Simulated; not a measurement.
# ZrCs2Br6, RPBE: a self-consistent calculation at fixed positions

Program: an electronic-structure code (development build), plane waves with its own PAW datasets. The cell is a known structure type with other elements put in, then strained and with its atoms displaced. It was generated, and needn't be a real material.

## Input

Lengths are in Å, energies in eV and positions fractional. Keys for the starting density, mixing and convergence are left out.

```yaml
crystal:
  lattice:
    - [0.054674, 5.441719, 5.275385]
    - [5.531932, 0.061191, 5.268869]
    - [5.566679, 5.469949, 0.026444]
  atoms:
    - { symbol: Zr, position: [0.978774, 0.999567, 0.010741] }
    - { symbol: Cs, position: [0.258636, 0.255329, 0.233951] }
    - { symbol: Cs, position: [0.748674, 0.728372, 0.757643] }
    - { symbol: Br, position: [0.790597, 0.225357, 0.229593] }
    - { symbol: Br, position: [0.254652, 0.787194, 0.206477] }
    - { symbol: Br, position: [0.23602, 0.748627, 0.762048] }
    - { symbol: Br, position: [0.763233, 0.226088, 0.779015] }
    - { symbol: Br, position: [0.226918, 0.249847, 0.757878] }
    - { symbol: Br, position: [0.766471, 0.775331, 0.248733] }
kpoints:
  mp_grid: { grid: [3, 3, 3], shift: [0.5, 0.5, 0.0] }
magnetization:
  spin_polarized: false
scf:
  occupations: { method: fermi_dirac, width: 0.0126 }
  lower_state_search: "off"
hamiltonian:
  pseudopotentials: { kind: paw }
  xc: rpbe
basis:
  ecutwfc: 420
```

## Result

- Free energy: -32301.8880 eV per cell, -3589.0987 eV per atom (its zero depends on the PAW datasets)
- Energy extrapolated to zero smearing: -32301.8880 eV per cell
- Valence electrons: 72
- k-points at the start of the run: 14
- Spin: not polarised

Electrons near each atom are the smooth valence density's integral over a sphere (radii in Å: Zr 1.40, Cs 1.40, Br 1.40). The spheres may overlap, only waves up to 11 Å⁻¹ are summed, and the values aren't ionic charges.

| Atom | Electrons |
|---|---|
| Zr 1 | 10.30 |
| Cs 2 | 6.70 |
| Cs 3 | 6.71 |
| Br 4 | 6.21 |
| Br 5 | 6.18 |
| Br 6 | 6.13 |
| Br 7 | 6.23 |
| Br 8 | 6.17 |
| Br 9 | 6.30 |

Long-wave Fourier components of the smooth valence density, as the integral over the cell of the density times exp(-iG·r), in electrons:

| h k l | d, Å | Re | Im |
|---|---|---|---|
| 1 1 1 | 6.288 | 13.1 | 0.38 |
| 0 0 1 | 6.246 | 14.9 | -0.36 |
| 1 0 0 | 6.206 | 12.9 | 0.91 |
| 0 1 0 | 6.195 | 12.5 | -0.13 |
| 0 1 1 | 5.521 | 7.93 | -3.78 |
| 1 0 1 | 5.425 | 8.04 | 0.08 |
| 1 1 0 | 5.259 | 7.74 | 0.47 |
| 1 1 2 | 3.901 | 8.36 | -0.45 |
| 1 -1 0 | 3.838 | 8.39 | 2.60 |
| 1 2 1 | 3.815 | 8.15 | 1.07 |
| 1 0 -1 | 3.801 | 7.98 | 0.79 |
| 2 1 1 | 3.787 | 8.08 | 2.64 |
| 0 1 -1 | 3.764 | 8.54 | 2.31 |
| 1 2 2 | 3.329 | 7.13 | -0.56 |

This state isn't known to be the ground state.
